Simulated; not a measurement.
# K4O6Pb4, BLYP: a self-consistent calculation at fixed positions

Program: an electronic-structure code (development build), plane waves with its own PAW datasets. The cell is strained, with displaced atoms. It was generated, and needn't be a real material.

## Input

Lengths are in Å, energies in eV and positions fractional. Keys for the starting density, mixing and convergence are left out.

```yaml
crystal:
  lattice:
    - [-4.091078, 4.133539, 4.141735]
    - [4.081698, -4.440996, 4.439812]
    - [4.24111, 4.591028, -4.449193]
  atoms:
    - { symbol: K, position: [0.007474, 0.026268, 0.044539] }
    - { symbol: K, position: [0.486626, 0.023634, 0.450165] }
    - { symbol: K, position: [0.457034, 0.499377, 0.009518] }
    - { symbol: K, position: [0.967589, 0.420316, 0.473215] }
    - { symbol: O, position: [0.216091, 0.508484, 0.278443] }
    - { symbol: O, position: [0.76493, 0.985908, 0.226137] }
    - { symbol: O, position: [0.307752, 0.220661, 0.529158] }
    - { symbol: O, position: [0.217683, 0.7709, 0.958566] }
    - { symbol: O, position: [0.523408, 0.260459, 0.217204] }
    - { symbol: O, position: [0.938499, 0.218118, 0.763427] }
    - { symbol: Pb, position: [0.484191, 0.501191, 0.484606] }
    - { symbol: Pb, position: [0.5142, 0.031805, 0.00864] }
    - { symbol: Pb, position: [0.975042, 0.498418, 0.017047] }
    - { symbol: Pb, position: [0.947446, 0.954771, 0.465037] }
kpoints:
  mp_grid: { grid: [3, 3, 3], shift: [0.0, 0.5, 0.0] }
magnetization:
  spin_polarized: false
scf:
  occupations: { method: fermi_dirac, width: 0.1292 }
  lower_state_search: "off"
hamiltonian:
  pseudopotentials: { kind: paw }
  xc: blyp
basis:
  ecutwfc: 420
```

## Result

- Free energy: -57329.5638 eV per cell, -4094.9688 eV per atom (its zero depends on the PAW datasets)
- Energy extrapolated to zero smearing: -57329.5634 eV per cell
- Valence electrons: 128
- k-points at the start of the run: 14
- Spin: not polarised

Electrons near each atom are the smooth valence density's integral over a sphere (radii in Å: K 1.40, O 0.95, Pb 1.40). The spheres may overlap, only waves up to 11 Å⁻¹ are summed, and the values aren't ionic charges.

| Atom | Electrons |
|---|---|
| K 1 | 7.88 |
| K 2 | 7.96 |
| K 3 | 7.84 |
| K 4 | 7.89 |
| O 5 | 5.66 |
| O 6 | 5.69 |
| O 7 | 5.56 |
| O 8 | 5.55 |
| O 9 | 5.84 |
| O 10 | 5.60 |
| Pb 11 | 12.06 |
| Pb 12 | 12.63 |
| Pb 13 | 12.09 |
| Pb 14 | 12.06 |

Long-wave Fourier components of the smooth valence density, as the integral over the cell of the density times exp(-iG·r), in electrons:

| h k l | d, Å | Re | Im |
|---|---|---|---|
| 0 1 -1 | 6.334 | 1.52 | 8.86 |
| 0 0 1 | 6.122 | 1.87 | -20.2 |
| 1 0 -1 | 5.969 | 0.77 | -7.42 |
| 0 1 0 | 5.966 | 2.73 | -15.4 |
| 1 -1 0 | 5.911 | -2.31 | 8.31 |
| 1 0 0 | 5.899 | 0.00 | -3.96 |
| 1 -1 1 | 4.352 | -23.0 | -3.10 |
| 1 1 -1 | 4.283 | -22.5 | -3.69 |
| 1 -1 -1 | 4.160 | -24.1 | -0.35 |
| 0 1 -2 | 3.648 | 4.35 | 5.51 |
| 1 1 -2 | 3.595 | -4.25 | -7.86 |
| 1 -2 1 | 3.557 | -6.85 | -4.34 |
| 0 2 -1 | 3.550 | -1.60 | 10.1 |
| 1 0 -2 | 3.519 | -6.31 | -9.58 |

This state isn't known to be the ground state.
